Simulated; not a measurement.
# Ir2Li2Sn8, PBE: a self-consistent calculation at fixed positions

Program: an electronic-structure code (development build), plane waves with its own PAW datasets. The cell is strained, with displaced atoms. It was generated, and needn't be a real material.

## Input

Lengths are in Å, energies in eV and positions fractional. Keys for the starting density, mixing and convergence are left out.

```yaml
crystal:
  lattice:
    - [-0.032049, 6.793157, -0.114998]
    - [6.693293, -0.032049, 0.048792]
    - [3.288626, 3.479534, -5.9039]
  atoms:
    - { symbol: Ir, position: [0.238998, 0.234192, 0.512883] }
    - { symbol: Ir, position: [0.789159, 0.799365, 0.445676] }
    - { symbol: Li, position: [0.998344, 0.958586, 0.003764] }
    - { symbol: Li, position: [0.48419, 0.515003, 0.012728] }
    - { symbol: Sn, position: [0.704117, 0.501962, 0.285434] }
    - { symbol: Sn, position: [0.511412, 0.026933, 0.280662] }
    - { symbol: Sn, position: [0.989444, 0.201939, 0.289683] }
    - { symbol: Sn, position: [0.191452, 0.686529, 0.289053] }
    - { symbol: Sn, position: [0.800293, 0.25544, 0.733633] }
    - { symbol: Sn, position: [0.977066, 0.787762, 0.727275] }
    - { symbol: Sn, position: [0.474632, 0.968249, 0.718257] }
    - { symbol: Sn, position: [0.304689, 0.45507, 0.742736] }
kpoints:
  mp_grid: { grid: [3, 3, 3], shift: [0.0, 0.0, 0.0] }
magnetization:
  spin_polarized: false
scf:
  occupations: { method: fermi_dirac, width: 0.026 }
  lower_state_search: "off"
hamiltonian:
  pseudopotentials: { kind: paw }
  xc: pbe
basis:
  ecutwfc: 420
```

## Result

- Free energy: -72476.1989 eV per cell, -6039.6832 eV per atom (its zero depends on the PAW datasets)
- Energy extrapolated to zero smearing: -72476.1948 eV per cell
- Valence electrons: 152
- k-points at the start of the run: 14
- Spin: not polarised

Electrons near each atom are the smooth valence density's integral over a sphere (radii in Å: Ir 1.40, Li 1.40, Sn 1.40). The spheres may overlap, only waves up to 11 Å⁻¹ are summed, and the values aren't ionic charges.

| Atom | Electrons |
|---|---|
| Ir 1 | 15.96 |
| Ir 2 | 16.00 |
| Li 3 | 2.83 |
| Li 4 | 2.67 |
| Sn 5 | 12.26 |
| Sn 6 | 12.24 |
| Sn 7 | 12.38 |
| Sn 8 | 12.25 |
| Sn 9 | 12.23 |
| Sn 10 | 12.22 |
| Sn 11 | 12.26 |
| Sn 12 | 12.16 |

Long-wave Fourier components of the smooth valence density, as its integral over the cell times exp(-iG·r), in electrons:

| h k l | d, Å | Re | Im |
|---|---|---|---|
| 1 0 1 | 5.965 | 3.15 | -1.61 |
| 0 0 1 | 5.868 | -39.9 | -3.23 |
| 0 1 0 | 5.849 | 7.26 | -3.21 |
| 1 0 0 | 5.793 | 5.23 | 1.23 |
| 0 1 1 | 5.778 | -2.13 | 4.24 |
| 1 -1 0 | 4.788 | 4.85 | 1.99 |
| 1 1 1 | 4.745 | 6.37 | -1.81 |
| 1 -1 1 | 3.773 | -16.4 | 0.94 |
| 1 1 2 | 3.714 | -18.7 | -1.72 |
| 1 1 0 | 3.666 | -12.5 | 8.04 |
| 1 -1 -1 | 3.650 | -11.7 | -1.11 |
| 1 0 2 | 3.440 | -5.50 | -0.33 |
| 0 1 -1 | 3.398 | -9.42 | -0.12 |
| 2 0 1 | 3.395 | -3.22 | -0.84 |

This state isn't known to be the ground state.
